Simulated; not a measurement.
# O8Tb2As2B, PBE: a self-consistent calculation at fixed positions

Program: an electronic-structure code (development build), plane waves with its own PAW datasets. The cell is a crystal's, with a point defect. It was generated, and needn't be a real material.

## Input

Lengths are in Å, energies in eV and positions fractional. Keys for the starting density, mixing and convergence are left out.

```yaml
crystal:
  lattice:
    - [-0.007512, 5.032228, 3.200228]
    - [0.002019, -5.040537, 3.213317]
    - [5.112244, -0.00067, -3.211152]
  atoms:
    - { symbol: O, position: [0.507535, 0.330576, 0.172013] }
    - { symbol: O, position: [0.14614, 0.322828, 0.817357] }
    - { symbol: O, position: [0.676592, 0.845852, 0.178358] }
    - { symbol: O, position: [0.661508, 0.491433, 0.820671] }
    - { symbol: O, position: [0.240143, 0.918149, 0.317888] }
    - { symbol: O, position: [0.600679, 0.913753, 0.676758] }
    - { symbol: O, position: [0.077583, 0.399522, 0.318903] }
    - { symbol: O, position: [0.081459, 0.764054, 0.674996] }
    - { symbol: Tb, position: [0.997748, 0.997778, 0.006399] }
    - { symbol: Tb, position: [0.758148, 0.250898, 0.504594] }
    - { symbol: As, position: [0.498468, 0.497493, 0.997442] }
    - { symbol: As, position: [0.251362, 0.742487, 0.49505] }
    - { symbol: B, position: [0.341316, 0.317128, 0.602119] }
kpoints:
  mp_grid: { grid: [4, 4, 4], shift: [0.5, 0.0, 0.0] }
magnetization:
  spin_polarized: false
scf:
  occupations: { method: fermi_dirac }
  lower_state_search: "off"
hamiltonian:
  pseudopotentials: { kind: paw }
  xc: pbe
basis:
  ecutwfc: 420
```

## Result

- Free energy: -34284.3566 eV per cell, -2637.2582 eV per atom (its zero depends on the PAW datasets)
- Energy extrapolated to zero smearing: -34283.4732 eV per cell
- Valence electrons: 119
- k-points at the start of the run: 32
- Spin: not polarised

Electrons near each atom are the smooth valence density's integral over a sphere (radii in Å: O 0.95, Tb 1.40, As 1.40, B 1.15). The spheres may overlap, only waves up to 11 Å⁻¹ are summed, and the values aren't ionic charges.

| Atom | Electrons |
|---|---|
| O 1 | 5.83 |
| O 2 | 5.80 |
| O 3 | 5.81 |
| O 4 | 5.94 |
| O 5 | 5.78 |
| O 6 | 5.80 |
| O 7 | 5.84 |
| O 8 | 5.78 |
| Tb 9 | 16.90 |
| Tb 10 | 16.89 |
| As 11 | 17.44 |
| As 12 | 16.94 |
| B 13 | 2.82 |

Long-wave Fourier components of the smooth valence density, as its integral over the cell times exp(-iG·r), in electrons:

| h k l | d, Å | Re | Im |
|---|---|---|---|
| 0 0 1 | 5.109 | -1.77 | 0.77 |
| 1 -1 0 | 5.036 | 3.12 | 1.11 |
| 0 1 -1 | 4.787 | 0.10 | 2.97 |
| 0 1 0 | 4.785 | -0.34 | -2.45 |
| 1 0 -1 | 4.782 | 0.30 | 2.50 |
| 1 0 0 | 4.772 | 0.54 | -0.85 |
| 1 -1 -1 | 3.590 | 54.2 | -2.15 |
| 1 -1 1 | 3.583 | 53.8 | -0.47 |
| 1 1 -1 | 3.207 | 1.18 | 0.54 |
| 1 0 -2 | 2.885 | -6.02 | -4.68 |
| 0 1 -2 | 2.884 | -4.20 | 5.69 |
| 0 1 1 | 2.883 | -3.25 | -5.44 |
| 1 0 1 | 2.878 | -5.77 | 5.07 |
| 1 -2 0 | 2.860 | -5.21 | 6.24 |

This state isn't known to be the ground state.
